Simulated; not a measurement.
# Au2InYb, PBE: a self-consistent calculation at fixed positions

Program: an electronic-structure code (development build), plane waves with its own PAW datasets. The cell is strained, with displaced atoms. It was generated, and needn't be a real material.

## Input

Lengths are in Å, energies in eV and positions fractional. Keys for the starting density, mixing and convergence are left out.

```yaml
crystal:
  lattice:
    - [-0.002006, 3.347907, 3.359404]
    - [3.347772, -0.007864, 3.365262]
    - [3.351474, 3.357466, -0.011565]
  atoms:
    - { symbol: Au, position: [0.232217, 0.250215, 0.259969] }
    - { symbol: Au, position: [0.751559, 0.776555, 0.749164] }
    - { symbol: In, position: [0.965583, 0.025834, 0.980707] }
    - { symbol: Yb, position: [0.507653, 0.461134, 0.494101] }
kpoints:
  mp_grid: { grid: [5, 5, 5], shift: [0.0, 0.0, 0.5] }
magnetization:
  spin_polarized: false
scf:
  occupations: { method: fermi_dirac }
  lower_state_search: "off"
hamiltonian:
  pseudopotentials: { kind: paw }
  xc: pbe
basis:
  ecutwfc: 420
```

## Result

- Free energy: -45693.2944 eV per cell, -11423.3236 eV per atom (its zero depends on the PAW datasets)
- Energy extrapolated to zero smearing: -45693.2233 eV per cell
- Valence electrons: 75
- k-points at the start of the run: 63
- Spin: not polarised

Electrons near each atom are the smooth valence density's integral over a sphere (radii in Å: Au 1.40, In 1.40, Yb 1.40). The spheres may overlap, only waves up to 11 Å⁻¹ are summed, and the values aren't ionic charges.

| Atom | Electrons |
|---|---|
| Au 1 | 18.00 |
| Au 2 | 18.01 |
| In 3 | 11.61 |
| Yb 4 | 22.28 |

Long-wave Fourier components of the smooth valence density, as its integral over the cell times exp(-iG·r), in electrons:

| h k l | d, Å | Re | Im |
|---|---|---|---|
| 0 0 1 | 3.888 | -10.6 | 0.43 |
| 0 1 0 | 3.882 | -6.81 | -6.23 |
| 1 0 0 | 3.873 | -8.06 | 2.95 |
| 1 1 1 | 3.870 | -12.3 | -2.56 |
| 1 1 0 | 3.368 | 0.02 | 4.74 |
| 1 0 1 | 3.357 | -0.36 | 1.98 |
| 0 1 1 | 3.351 | -0.40 | 7.44 |
| 0 1 -1 | 2.384 | 37.5 | 0.20 |
| 1 0 -1 | 2.377 | 37.8 | 0.82 |
| 1 2 1 | 2.373 | 35.9 | 3.86 |
| 1 1 2 | 2.372 | 37.1 | 3.79 |
| 2 1 1 | 2.371 | 37.0 | 4.60 |
| 1 -1 0 | 2.371 | 36.7 | 0.63 |
| 1 1 -1 | 2.033 | -4.52 | -2.27 |

This state isn't known to be the ground state.
